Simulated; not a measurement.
# V2Ir6, a composed functional: a self-consistent calculation at fixed positions

Program: an electronic-structure code (development build), plane waves with its own PAW datasets. The cell is a known structure type with other elements put in, at an estimated volume. It was generated, and needn't be a real material.

## Input

Lengths are in Å, energies in eV and positions fractional. Keys for the starting density, mixing and convergence are left out.

```yaml
crystal:
  lattice:
    - [5.537123, 0.0, 0.0]
    - [-2.768562, 4.795293, 0.0]
    - [0.0, 0.0, 4.417107]
  atoms:
    - { symbol: V, position: [0.3333, 0.6667, 0.25] }
    - { symbol: V, position: [0.6666, 0.3333, 0.75] }
    - { symbol: Ir, position: [0.833, 0.666, 0.25] }
    - { symbol: Ir, position: [0.167, 0.833, 0.75] }
    - { symbol: Ir, position: [0.334, 0.167, 0.25] }
    - { symbol: Ir, position: [0.167, 0.334, 0.75] }
    - { symbol: Ir, position: [0.833, 0.167, 0.25] }
    - { symbol: Ir, position: [0.666, 0.833, 0.75] }
kpoints:
  mp_grid: { grid: [4, 4, 4], shift: [0.0, 0.0, 0.0] }
magnetization:
  spin_polarized: false
scf:
  occupations: { method: tetrahedron }
  lower_state_search: "off"
hamiltonian:
  pseudopotentials: { kind: paw }
  xc:
    exchange: { pbe: { weight: 1.0, kappa: 1.078, mu: 0.2377 } }
    correlation: pbe
basis:
  ecutwfc: 420
```

## Result

- Free energy: -77669.7888 eV per cell, -9708.7236 eV per atom (its zero depends on the PAW datasets)
- Valence electrons: 128
- k-points at the start of the run: 21
- Spin: not polarised

Electrons near each atom are the smooth valence density's integral over a sphere (radii in Å: V 1.40, Ir 1.40). The spheres may overlap, only waves up to 11 Å⁻¹ are summed, and the values aren't ionic charges.

| Atom | Electrons |
|---|---|
| V 1 | 12.34 |
| V 2 | 12.34 |
| Ir 3 | 16.08 |
| Ir 4 | 16.08 |
| Ir 5 | 16.08 |
| Ir 6 | 16.08 |
| Ir 7 | 16.08 |
| Ir 8 | 16.08 |

Long-wave Fourier components of the smooth valence density, as its integral over the cell times exp(-iG·r), in electrons:

| h k l | d, Å | Re | Im |
|---|---|---|---|
| 0 1 0 | 4.795 | 2.69 | 0.00 |
| 1 0 0 | 4.795 | 2.68 | 0.00 |
| 1 -1 0 | 4.795 | 2.68 | 0.00 |
| 0 1 1 | 3.249 | -3.37 | 0.00 |
| 0 1 -1 | 3.249 | 3.37 | 0.00 |
| 1 0 1 | 3.249 | 3.37 | 0.00 |
| 1 0 -1 | 3.249 | -3.37 | 0.00 |
| 1 -1 1 | 3.249 | -3.37 | 0.00 |
| 1 -1 -1 | 3.249 | 3.37 | 0.00 |
| 1 1 0 | 2.769 | -2.63 | 0.00 |
| 1 -2 0 | 2.769 | -2.63 | 0.00 |
| 2 -1 0 | 2.769 | -2.63 | 0.01 |
| 0 2 0 | 2.398 | -29.6 | 0.00 |
| 2 0 0 | 2.398 | -29.5 | 0.00 |

This state isn't known to be the ground state.
